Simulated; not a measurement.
# O8B4Ni2, r2SCAN: a self-consistent calculation at fixed positions

Program: an electronic-structure code (development build), plane waves with its own PAW datasets. The cell is strained, with displaced atoms. It was generated, and needn't be a real material.

## Input

Lengths are in Å, energies in eV and positions fractional. Keys for the starting density, mixing and convergence are left out.

```yaml
crystal:
  lattice:
    - [4.623425, 2.860126, 0.036479]
    - [4.577727, -2.783623, 0.100965]
    - [1.321288, 0.060599, -4.18919]
  atoms:
    - { symbol: O, position: [0.509577, 0.789766, 0.019857] }
    - { symbol: O, position: [0.201362, 0.506748, 0.476444] }
    - { symbol: O, position: [0.515913, 0.202563, 0.984153] }
    - { symbol: O, position: [0.810286, 0.486066, 0.511666] }
    - { symbol: B, position: [0.930888, 0.707349, 0.369782] }
    - { symbol: B, position: [0.307075, 0.092101, 0.114974] }
    - { symbol: B, position: [0.093635, 0.279774, 0.62627] }
    - { symbol: B, position: [0.712232, 0.925401, 0.867195] }
    - { symbol: Ni, position: [0.338363, 0.664837, 0.755129] }
    - { symbol: Ni, position: [0.649981, 0.343456, 0.261661] }
    - { symbol: O, position: [0.956384, 0.772003, 0.023254] }
    - { symbol: O, position: [0.213186, 0.036621, 0.480077] }
    - { symbol: O, position: [0.05052, 0.244182, 0.944538] }
    - { symbol: O, position: [0.774187, 0.949959, 0.539048] }
kpoints:
  mp_grid: { grid: [4, 4, 4], shift: [0.0, 0.0, 0.5] }
magnetization:
  spin_polarized: false
scf:
  occupations: { method: fermi_dirac }
  lower_state_search: "off"
hamiltonian:
  pseudopotentials: { kind: paw }
  xc: r2scan
basis:
  ecutwfc: 500
```

## Result

- Free energy: -16870.8639 eV per cell, -1205.0617 eV per atom (its zero depends on the PAW datasets)
- Energy extrapolated to zero smearing: -16870.7030 eV per cell
- Valence electrons: 96
- k-points at the start of the run: 32
- Spin: not polarised

Electrons near each atom are the smooth valence density's integral over a sphere (radii in Å: O 0.95, B 1.15, Ni 1.38). The spheres may overlap, only waves up to 11 Å⁻¹ are summed, and the values aren't ionic charges.

| Atom | Electrons |
|---|---|
| O 1 | 5.91 |
| O 2 | 5.96 |
| O 3 | 6.01 |
| O 4 | 5.91 |
| B 5 | 4.90 |
| B 6 | 4.43 |
| B 7 | 5.47 |
| B 8 | 5.24 |
| Ni 9 | 17.59 |
| Ni 10 | 17.54 |
| O 11 | 6.01 |
| O 12 | 6.00 |
| O 13 | 6.04 |
| O 14 | 6.08 |

Long-wave Fourier components of the smooth valence density, as its integral over the cell times exp(-iG·r), in electrons:

| h k l | d, Å | Re | Im |
|---|---|---|---|
| 1 0 0 | 4.771 | -10.0 | -0.22 |
| 0 1 0 | 4.733 | -10.8 | 0.45 |
| 1 1 0 | 4.408 | 17.2 | 0.93 |
| 0 0 1 | 4.208 | -0.75 | 1.30 |
| 1 1 1 | 3.602 | -0.13 | 0.37 |
| 1 0 1 | 3.471 | 13.3 | 1.43 |
| 0 1 1 | 3.377 | -13.9 | 2.97 |
| 0 1 -1 | 2.954 | 24.7 | -0.33 |
| 1 0 -1 | 2.913 | -26.0 | -2.11 |
| 1 -1 0 | 2.821 | -8.37 | -0.13 |
| 1 1 -1 | 2.684 | -2.80 | 0.91 |
| 2 1 0 | 2.616 | -20.6 | -1.63 |
| 1 2 0 | 2.597 | -17.5 | 0.91 |
| 2 1 1 | 2.545 | 24.9 | -0.26 |

This state isn't known to be the ground state.
